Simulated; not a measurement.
# Ba4H4I4, LDA: a self-consistent calculation at fixed positions

Program: an electronic-structure code (development build), plane waves with its own PAW datasets. The cell is a slab in vacuum. It was generated, and needn't be a real material.

## Input

Lengths are in Å, energies in eV and positions fractional. Keys for the starting density, mixing and convergence are left out.

```yaml
crystal:
  lattice:
    - [4.837901, 0.0, 0.0]
    - [-0.098113, 7.741572, 0.0]
    - [0.0, 0.0, 24.38409076]
  atoms:
    - { symbol: Ba, position: [0.502633, 0.170302, 0.45083744] }
    - { symbol: Ba, position: [0.494479, 0.141198, 0.64775059] }
    - { symbol: Ba, position: [0.991953, 0.796899, 0.34858794] }
    - { symbol: Ba, position: [0.977562, 0.770364, 0.55084607] }
    - { symbol: H, position: [0.999219, 0.988019, 0.45073929] }
    - { symbol: H, position: [0.006144, 0.954472, 0.65120348] }
    - { symbol: H, position: [0.515434, 0.002126, 0.35332822] }
    - { symbol: H, position: [0.483004, 0.968617, 0.54920463] }
    - { symbol: I, position: [0.513893, 0.660542, 0.45452959] }
    - { symbol: I, position: [0.493708, 0.630538, 0.65141206] }
    - { symbol: I, position: [0.014236, 0.305244, 0.35633242] }
    - { symbol: I, position: [0.990219, 0.285486, 0.5461461] }
kpoints:
  mp_grid: { grid: [4, 3, 1], shift: [0.0, 0.5, 0.0] }
magnetization:
  spin_polarized: false
scf:
  occupations: { method: fermi_dirac, width: 0.0207 }
  lower_state_search: "off"
hamiltonian:
  pseudopotentials: { kind: paw }
  xc: lda
efield:
  axis: 3
  dipole_correction: true
  amplitude: 0.169
basis:
  ecutwfc: 420
```

## Result

- Free energy: -52616.0775 eV per cell, -4384.6731 eV per atom (its zero depends on the PAW datasets)
- Energy extrapolated to zero smearing: -52616.0775 eV per cell
- Valence electrons: 112
- k-points at the start of the run: 7
- Spin: not polarised

Electrons near each atom are the smooth valence density's integral over a sphere (radii in Å: Ba 1.40, H 0.66, I 1.40). The spheres may overlap, only waves up to 11 Å⁻¹ are summed, and the values aren't ionic charges.

| Atom | Electrons |
|---|---|
| Ba 1 | 7.32 |
| Ba 2 | 7.28 |
| Ba 3 | 7.27 |
| Ba 4 | 7.31 |
| H 5 | 0.58 |
| H 6 | 0.57 |
| H 7 | 0.56 |
| H 8 | 0.58 |
| I 9 | 15.13 |
| I 10 | 15.10 |
| I 11 | 15.11 |
| I 12 | 15.13 |

Long-wave Fourier components of the smooth valence density, as the integral over the cell of the density times exp(-iG·r), in electrons:

| h k l | d, Å | Re | Im |
|---|---|---|---|
| 0 0 1 | 24.384 | -85.9 | 0.51 |
| 0 0 2 | 12.192 | 28.9 | 0.11 |
| 0 0 3 | 8.128 | 15.7 | -1.41 |
| 0 1 0 | 7.742 | -11.3 | -2.36 |
| 0 1 1 | 7.379 | 1.46 | 0.41 |
| 0 1 -1 | 7.379 | 15.3 | 4.29 |
| 0 1 2 | 6.535 | 3.63 | -0.42 |
| 0 1 -2 | 6.535 | -7.85 | -3.14 |
| 0 0 4 | 6.096 | -21.5 | 1.76 |
| 0 1 3 | 5.606 | 2.03 | 1.61 |
| 0 1 -3 | 5.606 | -7.41 | -1.62 |
| 0 0 5 | 4.877 | -1.17 | -0.23 |
| 1 0 0 | 4.838 | -0.07 | 1.31 |
| 0 1 4 | 4.789 | -15.0 | -2.14 |

This state isn't known to be the ground state.
